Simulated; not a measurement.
# Au4P6, LDA: a self-consistent calculation at fixed positions

Program: an electronic-structure code (development build), plane waves with its own PAW datasets. The cell matches entry 2105391 of the Crystallography Open Database, at 1.004 times its volume per atom.

## Input

Lengths are in Å, energies in eV and positions fractional. Keys for the starting density, mixing and convergence are left out.

```yaml
crystal:
  lattice:
    - [5.870516, 0.0, 0.0]
    - [2.935258, -7.228755, 0.0]
    - [1.47646, 0.0, -4.440986]
  atoms:
    - { symbol: Au, position: [0.1086, 0.7828, 0.0] }
    - { symbol: Au, position: [0.8914, 0.2172, 0.0] }
    - { symbol: Au, position: [0.5, 0.5, 0.5] }
    - { symbol: Au, position: [0.0, 0.5, 0.5] }
    - { symbol: P, position: [0.6848, 0.0, 0.526] }
    - { symbol: P, position: [0.3152, 0.0, 0.474] }
    - { symbol: P, position: [0.5526, 0.2422, 0.8188] }
    - { symbol: P, position: [0.2052, 0.2422, 0.1812] }
    - { symbol: P, position: [0.4474, 0.7578, 0.1812] }
    - { symbol: P, position: [0.7948, 0.7578, 0.8188] }
kpoints:
  mp_grid: { grid: [4, 3, 4], shift: [0.5, 0.5, 0.0] }
magnetization:
  spin_polarized: false
scf:
  occupations: { method: fermi_dirac }
  lower_state_search: "off"
hamiltonian:
  pseudopotentials: { kind: paw }
  xc: lda
basis:
  ecutwfc: 420
```

## Result

- Free energy: -55816.8533 eV per cell, -5581.6853 eV per atom (its zero depends on the PAW datasets)
- Energy extrapolated to zero smearing: -55816.8485 eV per cell
- Valence electrons: 106
- k-points at the start of the run: 24
- Spin: not polarised

Electrons near each atom are the smooth valence density's integral over a sphere (radii in Å: Au 1.40, P 1.39). The spheres may overlap, only waves up to 11 Å⁻¹ are summed, and the values aren't ionic charges.

| Atom | Electrons |
|---|---|
| Au 1 | 17.97 |
| Au 2 | 17.97 |
| Au 3 | 17.97 |
| Au 4 | 17.97 |
| P 5 | 4.73 |
| P 6 | 4.73 |
| P 7 | 5.00 |
| P 8 | 5.00 |
| P 9 | 5.00 |
| P 10 | 5.00 |

Long-wave Fourier components of the smooth valence density, as its integral over the cell times exp(-iG·r), in electrons:

| h k l | d, Å | Re | Im |
|---|---|---|---|
| 0 1 0 | 7.229 | -18.5 | 0.00 |
| 1 0 0 | 5.198 | 17.4 | 0.00 |
| 1 1 0 | 5.198 | 17.4 | 0.00 |
| 0 0 1 | 4.441 | -0.88 | 0.00 |
| 1 0 1 | 4.009 | 15.6 | 0.00 |
| 1 1 1 | 4.009 | 15.6 | 0.00 |
| 0 1 1 | 3.784 | 28.6 | 0.00 |
| 0 1 -1 | 3.784 | 28.6 | 0.00 |
| 1 2 0 | 3.645 | -11.4 | 0.00 |
| 1 -1 0 | 3.645 | -11.4 | 0.00 |
| 0 2 0 | 3.614 | -2.40 | 0.00 |
| 1 2 1 | 3.155 | -5.32 | 0.00 |
| 1 -1 1 | 3.155 | -5.32 | 0.00 |
| 1 0 -1 | 2.972 | 22.8 | 0.00 |

This state isn't known to be the ground state.
